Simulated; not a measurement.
# Ga2H2Ge2Ca2IAsEu2, PBE: a self-consistent calculation at fixed positions

Program: an electronic-structure code (development build), plane waves with its own PAW datasets. The cell is a stack of two films. It was generated, and needn't be a real material.

## Input

Lengths are in Å, energies in eV and positions fractional. Keys for the starting density, mixing and convergence are left out.

```yaml
crystal:
  lattice:
    - [4.451569, -0.013842, 0.022909]
    - [2.213794, 3.629429, 0.024486]
    - [0.093928, 0.061693, 18.762603]
  atoms:
    - { symbol: Ga, position: [0.989527, 0.446399, 0.083681] }
    - { symbol: Ga, position: [0.951267, 0.438755, 0.34116] }
    - { symbol: H, position: [0.979078, 0.432512, 0.182367] }
    - { symbol: H, position: [0.994583, 0.462325, 0.429261] }
    - { symbol: Ge, position: [0.681707, 0.139005, 0.053687] }
    - { symbol: Ge, position: [0.652535, 0.111457, 0.312967] }
    - { symbol: Ca, position: [0.31566, 0.763646, 0.204016] }
    - { symbol: Ca, position: [0.300037, 0.803236, 0.450018] }
    - { symbol: I, position: [0.520443, 0.346922, 0.803898] }
    - { symbol: As, position: [0.234408, 0.025191, 0.576798] }
    - { symbol: Eu, position: [0.899068, 0.66934, 0.663045] }
    - { symbol: Eu, position: [0.216213, 0.015341, 0.950757] }
kpoints:
  mp_grid: { grid: [5, 5, 1], shift: [0.5, 0.0, 0.0] }
magnetization:
  spin_polarized: false
scf:
  occupations: { method: fermi_dirac }
  lower_state_search: "off"
hamiltonian:
  pseudopotentials: { kind: paw }
  xc: pbe
basis:
  ecutwfc: 420
```

## Result

- Free energy: -49716.3284 eV per cell, -4143.0274 eV per atom (its zero depends on the PAW datasets)
- Energy extrapolated to zero smearing: -49715.4123 eV per cell
- Valence electrons: 142
- k-points at the start of the run: 13
- Spin: not polarised

Electrons near each atom are the smooth valence density's integral over a sphere (radii in Å: Ga 1.40, H 0.66, Ge 1.40, Ca 1.40, I 1.40, As 1.40, Eu 1.40). The spheres may overlap, only waves up to 11 Å⁻¹ are summed, and the values aren't ionic charges.

| Atom | Electrons |
|---|---|
| Ga 1 | 12.16 |
| Ga 2 | 12.23 |
| H 3 | 0.63 |
| H 4 | 0.67 |
| Ge 5 | 13.04 |
| Ge 6 | 13.02 |
| Ca 7 | 8.35 |
| Ca 8 | 8.50 |
| I 9 | 15.08 |
| As 10 | 14.14 |
| Eu 11 | 14.68 |
| Eu 12 | 14.74 |

Long-wave Fourier components of the smooth valence density, as its integral over the cell times exp(-iG·r), in electrons:

| h k l | d, Å | Re | Im |
|---|---|---|---|
| 0 0 1 | 18.762 | 4.48 | -6.34 |
| 0 0 2 | 9.381 | 3.18 | -4.66 |
| 0 0 3 | 6.254 | 26.5 | -3.08 |
| 0 0 4 | 4.690 | -10.0 | -27.9 |
| 1 0 0 | 3.808 | 6.78 | -4.06 |
| 1 1 0 | 3.786 | -3.63 | -6.74 |
| 0 0 5 | 3.752 | 1.51 | -2.16 |
| 1 0 1 | 3.735 | 3.39 | -0.18 |
| 1 0 -1 | 3.728 | -13.3 | 11.6 |
| 1 1 1 | 3.720 | 4.83 | 9.44 |
| 1 1 -1 | 3.702 | 9.53 | 6.57 |
| 0 1 0 | 3.636 | 7.95 | -13.1 |
| 0 1 1 | 3.574 | -4.42 | -17.3 |
| 0 1 -1 | 3.565 | 4.45 | -17.6 |

This state isn't known to be the ground state.
